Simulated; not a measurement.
# Se4Fe2, PBE: a self-consistent calculation at fixed positions

Program: an electronic-structure code (development build), plane waves with its own PAW datasets. The cell is a crystal's, with a point defect. It was generated, and needn't be a real material.

## Input

Lengths are in Å, energies in eV and positions fractional. Keys for the starting density, mixing and convergence are left out.

```yaml
crystal:
  lattice:
    - [4.861298, -0.052155, -0.025125]
    - [-0.062935, 5.924966, 0.15958]
    - [-0.018795, 0.098929, 3.662763]
  atoms:
    - { symbol: Se, position: [0.053989, 0.057311, 0.884834] }
    - { symbol: Fe, position: [0.490752, 0.476677, 0.469313] }
    - { symbol: Se, position: [0.1474, 0.3567, 0.025105] }
    - { symbol: Fe, position: [0.778134, 0.694011, 0.97545] }
    - { symbol: Se, position: [0.720462, 0.161782, 0.474462] }
    - { symbol: Se, position: [0.264018, 0.872467, 0.506068] }
kpoints:
  mp_grid: { grid: [4, 3, 5], shift: [0.0, 0.0, 0.0] }
magnetization:
  spin_polarized: false
scf:
  occupations: { method: fermi_dirac }
  lower_state_search: "off"
hamiltonian:
  pseudopotentials: { kind: paw }
  xc: pbe
basis:
  ecutwfc: 420
```

## Result

- Free energy: -30827.8462 eV per cell, -5137.9744 eV per atom (its zero depends on the PAW datasets)
- Energy extrapolated to zero smearing: -30827.6804 eV per cell
- Valence electrons: 96
- k-points at the start of the run: 31
- Spin: not polarised

Electrons near each atom are the smooth valence density's integral over a sphere (radii in Å: Se 1.40, Fe 1.40). The spheres may overlap, only waves up to 11 Å⁻¹ are summed, and the values aren't ionic charges.

| Atom | Electrons |
|---|---|
| Se 1 | 16.34 |
| Fe 2 | 15.76 |
| Se 3 | 15.76 |
| Fe 4 | 15.24 |
| Se 5 | 15.34 |
| Se 6 | 15.34 |

Long-wave Fourier components of the smooth valence density, as its integral over the cell times exp(-iG·r), in electrons:

| h k l | d, Å | Re | Im |
|---|---|---|---|
| 0 1 0 | 5.918 | 2.40 | -6.53 |
| 1 0 0 | 4.860 | 5.65 | -2.54 |
| 1 -1 0 | 3.795 | 18.1 | 1.17 |
| 1 1 0 | 3.718 | 14.1 | -8.14 |
| 0 0 1 | 3.659 | -3.05 | 4.09 |
| 0 1 1 | 3.189 | -7.93 | 11.3 |
| 0 1 -1 | 3.040 | -2.50 | -6.40 |
| 0 2 0 | 2.959 | 2.73 | 0.54 |
| 1 0 -1 | 2.936 | 28.5 | -7.63 |
| 1 0 1 | 2.910 | 30.9 | 9.08 |
| 1 -1 -1 | 2.691 | 23.0 | 1.45 |
| 1 1 1 | 2.643 | -31.9 | -5.53 |
| 1 -1 1 | 2.581 | 27.8 | 14.5 |
| 1 1 -1 | 2.574 | -43.6 | -9.46 |

This state isn't known to be the ground state.
